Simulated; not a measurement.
# ReBr5YYb2, PBE: a self-consistent calculation at fixed positions

Program: an electronic-structure code (development build), plane waves with its own PAW datasets. The cell is a crystal's, with a point defect. It was generated, and needn't be a real material.

## Input

Lengths are in Å, energies in eV and positions fractional. Keys for the starting density, mixing and convergence are left out.

```yaml
crystal:
  lattice:
    - [0.060005, 5.196256, 5.196823]
    - [4.880464, 0.070054, 5.186774]
    - [4.932585, 5.238327, 0.017934]
  atoms:
    - { symbol: Re, position: [0.004737, 0.006699, 0.995736] }
    - { symbol: Br, position: [0.747839, 0.249936, 0.243983] }
    - { symbol: Br, position: [0.249774, 0.751898, 0.246407] }
    - { symbol: Br, position: [0.251367, 0.755577, 0.746751] }
    - { symbol: Br, position: [0.254405, 0.245787, 0.757345] }
    - { symbol: Br, position: [0.741462, 0.753346, 0.251153] }
    - { symbol: "Y", position: [0.500637, 0.495176, 0.505166] }
    - { symbol: Yb, position: [0.253444, 0.250158, 0.249158] }
    - { symbol: Yb, position: [0.745284, 0.753331, 0.749981] }
kpoints:
  mp_grid: { grid: [3, 3, 3], shift: [0.5, 0.5, 0.0] }
magnetization:
  spin_polarized: false
scf:
  occupations: { method: fermi_dirac }
  lower_state_search: "off"
hamiltonian:
  pseudopotentials: { kind: paw }
  xc: pbe
basis:
  ecutwfc: 420
```

## Result

- Free energy: -56224.4412 eV per cell, -6247.1601 eV per atom (its zero depends on the PAW datasets)
- Energy extrapolated to zero smearing: -56224.3638 eV per cell
- Valence electrons: 109
- k-points at the start of the run: 14
- Spin: not polarised

Electrons near each atom are the smooth valence density's integral over a sphere (radii in Å: Re 1.40, Br 1.40, Y 1.40, Yb 1.40). The spheres may overlap, only waves up to 11 Å⁻¹ are summed, and the values aren't ionic charges.

| Atom | Electrons |
|---|---|
| Re 1 | 13.70 |
| Br 2 | 6.37 |
| Br 3 | 6.22 |
| Br 4 | 6.35 |
| Br 5 | 6.24 |
| Br 6 | 6.19 |
| Y 7 | 9.29 |
| Yb 8 | 21.91 |
| Yb 9 | 21.91 |

Long-wave Fourier components of the smooth valence density, as its integral over the cell times exp(-iG·r), in electrons:

| h k l | d, Å | Re | Im |
|---|---|---|---|
| 1 1 1 | 5.917 | 4.64 | -5.95 |
| 0 0 1 | 5.890 | 4.55 | -4.81 |
| 1 0 0 | 5.822 | 2.36 | -5.74 |
| 0 1 0 | 5.808 | 4.94 | 4.58 |
| 1 1 0 | 5.183 | -15.3 | -0.76 |
| 1 0 1 | 5.181 | -5.33 | -0.44 |
| 0 1 1 | 4.876 | -15.4 | -0.17 |
| 2 1 1 | 3.674 | 48.9 | -0.66 |
| 0 1 -1 | 3.654 | 48.7 | -1.31 |
| 1 1 2 | 3.591 | 48.3 | -1.11 |
| 1 2 1 | 3.554 | 40.7 | -1.18 |
| 1 0 -1 | 3.549 | 40.7 | -0.51 |
| 1 -1 0 | 3.512 | 47.7 | 0.43 |
| 2 1 2 | 3.131 | 1.38 | 2.76 |

This state isn't known to be the ground state.
